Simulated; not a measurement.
# YbReO6Ba2, PBE: a self-consistent calculation at fixed positions

Program: an electronic-structure code (development build), plane waves with its own PAW datasets. The cell is a known structure type with other elements put in, then strained and with its atoms displaced. It was generated, and needn't be a real material.

## Input

Lengths are in Å, energies in eV and positions fractional. Keys for the starting density, mixing and convergence are left out.

```yaml
crystal:
  lattice:
    - [-0.069547, 4.374959, 4.321216]
    - [4.170234, -0.070702, 4.322371]
    - [4.062924, 4.268804, 0.036608]
  atoms:
    - { symbol: Yb, position: [0.506861, 0.501686, 0.490634] }
    - { symbol: Re, position: [0.025609, 0.982309, 0.991736] }
    - { symbol: O, position: [0.73989, 0.246103, 0.252848] }
    - { symbol: O, position: [0.262769, 0.747892, 0.253401] }
    - { symbol: O, position: [0.21979, 0.754435, 0.780123] }
    - { symbol: O, position: [0.743289, 0.269183, 0.749815] }
    - { symbol: O, position: [0.260809, 0.248234, 0.761354] }
    - { symbol: O, position: [0.780263, 0.742221, 0.246822] }
    - { symbol: Ba, position: [0.228737, 0.259886, 0.243392] }
    - { symbol: Ba, position: [0.735904, 0.753503, 0.781293] }
kpoints:
  mp_grid: { grid: [4, 4, 4], shift: [0.0, 0.5, 0.5] }
magnetization:
  spin_polarized: false
scf:
  occupations: { method: fermi_dirac }
  lower_state_search: "off"
hamiltonian:
  pseudopotentials: { kind: paw }
  xc: pbe
basis:
  ecutwfc: 420
```

## Result

- Free energy: -39975.2725 eV per cell, -3997.5272 eV per atom (its zero depends on the PAW datasets)
- Energy extrapolated to zero smearing: -39975.1450 eV per cell
- Valence electrons: 95
- k-points at the start of the run: 32
- Spin: not polarised

Electrons near each atom are the smooth valence density's integral over a sphere (radii in Å: Yb 1.40, Re 1.40, O 0.95, Ba 1.40). The spheres may overlap, only waves up to 11 Å⁻¹ are summed, and the values aren't ionic charges.

| Atom | Electrons |
|---|---|
| Yb 1 | 22.58 |
| Re 2 | 13.68 |
| O 3 | 5.65 |
| O 4 | 5.64 |
| O 5 | 5.74 |
| O 6 | 5.59 |
| O 7 | 5.62 |
| O 8 | 5.64 |
| Ba 9 | 7.36 |
| Ba 10 | 7.35 |

Long-wave Fourier components of the smooth valence density, as the integral over the cell of the density times exp(-iG·r), in electrons:

| h k l | d, Å | Re | Im |
|---|---|---|---|
| 0 1 0 | 4.998 | -9.80 | 1.39 |
| 1 0 0 | 4.994 | -7.98 | -0.79 |
| 1 1 1 | 4.886 | -9.90 | -0.12 |
| 0 0 1 | 4.831 | -5.99 | -0.89 |
| 1 0 1 | 4.354 | 29.3 | -2.34 |
| 1 1 0 | 4.303 | 29.3 | -0.75 |
| 0 1 1 | 4.149 | 29.4 | 4.39 |
| 2 1 1 | 3.074 | 22.8 | 3.40 |
| 1 -1 0 | 3.068 | 22.4 | -4.60 |
| 0 1 -1 | 3.048 | 22.4 | 0.39 |
| 1 2 1 | 3.001 | 22.2 | -0.08 |
| 1 0 -1 | 2.973 | 22.0 | -3.28 |
| 1 1 2 | 2.943 | 21.6 | 1.14 |
| 2 0 1 | 2.646 | -7.25 | -1.75 |

This state isn't known to be the ground state.
